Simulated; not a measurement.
# SbPr3, a composed functional: a self-consistent calculation at fixed positions

Program: an electronic-structure code (development build), plane waves with its own PAW datasets. The cell is a known structure type with other elements put in, at an estimated volume. It was generated, and needn't be a real material.

## Input

Lengths are in Å, energies in eV and positions fractional. Keys for the starting density, mixing and convergence are left out.

```yaml
crystal:
  lattice:
    - [4.924312, 0.0, 0.0]
    - [0.0, 4.924312, 0.0]
    - [0.0, 0.0, 4.924312]
  atoms:
    - { symbol: Sb, position: [0.0, 0.0, 0.0] }
    - { symbol: Pr, position: [0.0, 0.5, 0.5] }
    - { symbol: Pr, position: [0.5, 0.0, 0.5] }
    - { symbol: Pr, position: [0.5, 0.5, 0.0] }
kpoints:
  mp_grid: { grid: [4, 4, 4], shift: [0.0, 0.0, 0.0] }
magnetization:
  spin_polarized: false
scf:
  occupations: { method: fermi_dirac }
  lower_state_search: "off"
hamiltonian:
  pseudopotentials: { kind: paw }
  xc:
    exchange: { pbe: { weight: 1.0, kappa: 1.221, mu: 0.2072 } }
    correlation: lda
basis:
  ecutwfc: 420
```

## Result

- Free energy: -27522.8803 eV per cell, -6880.7201 eV per atom (its zero depends on the PAW datasets)
- Energy extrapolated to zero smearing: -27522.3887 eV per cell
- Valence electrons: 54
- k-points at the start of the run: 10
- Spin: not polarised

Electrons near each atom are the smooth valence density's integral over a sphere (radii in Å: Sb 1.40, Pr 1.40). The spheres may overlap, only waves up to 11 Å⁻¹ are summed, and the values aren't ionic charges.

| Atom | Electrons |
|---|---|
| Sb 1 | 13.21 |
| Pr 2 | 10.57 |
| Pr 3 | 10.57 |
| Pr 4 | 10.57 |

Long-wave Fourier components of the smooth valence density, as its integral over the cell times exp(-iG·r), in electrons:

| h k l | d, Å | Re | Im |
|---|---|---|---|
| 0 0 1 | 4.924 | 2.82 | 0.00 |
| 0 1 0 | 4.924 | 2.82 | 0.00 |
| 1 0 0 | 4.924 | 2.82 | 0.00 |
| 0 1 1 | 3.482 | 3.33 | 0.00 |
| 0 1 -1 | 3.482 | 3.33 | 0.00 |
| 1 0 1 | 3.482 | 3.33 | 0.00 |
| 1 0 -1 | 3.482 | 3.33 | 0.00 |
| 1 1 0 | 3.482 | 3.33 | 0.00 |
| 1 -1 0 | 3.482 | 3.33 | 0.00 |
| 1 1 1 | 2.843 | 24.1 | 0.00 |
| 1 1 -1 | 2.843 | 24.1 | 0.00 |
| 1 -1 1 | 2.843 | 24.1 | 0.00 |
| 1 -1 -1 | 2.843 | 24.1 | 0.00 |
| 0 0 2 | 2.462 | 19.5 | 0.00 |

This state isn't known to be the ground state.
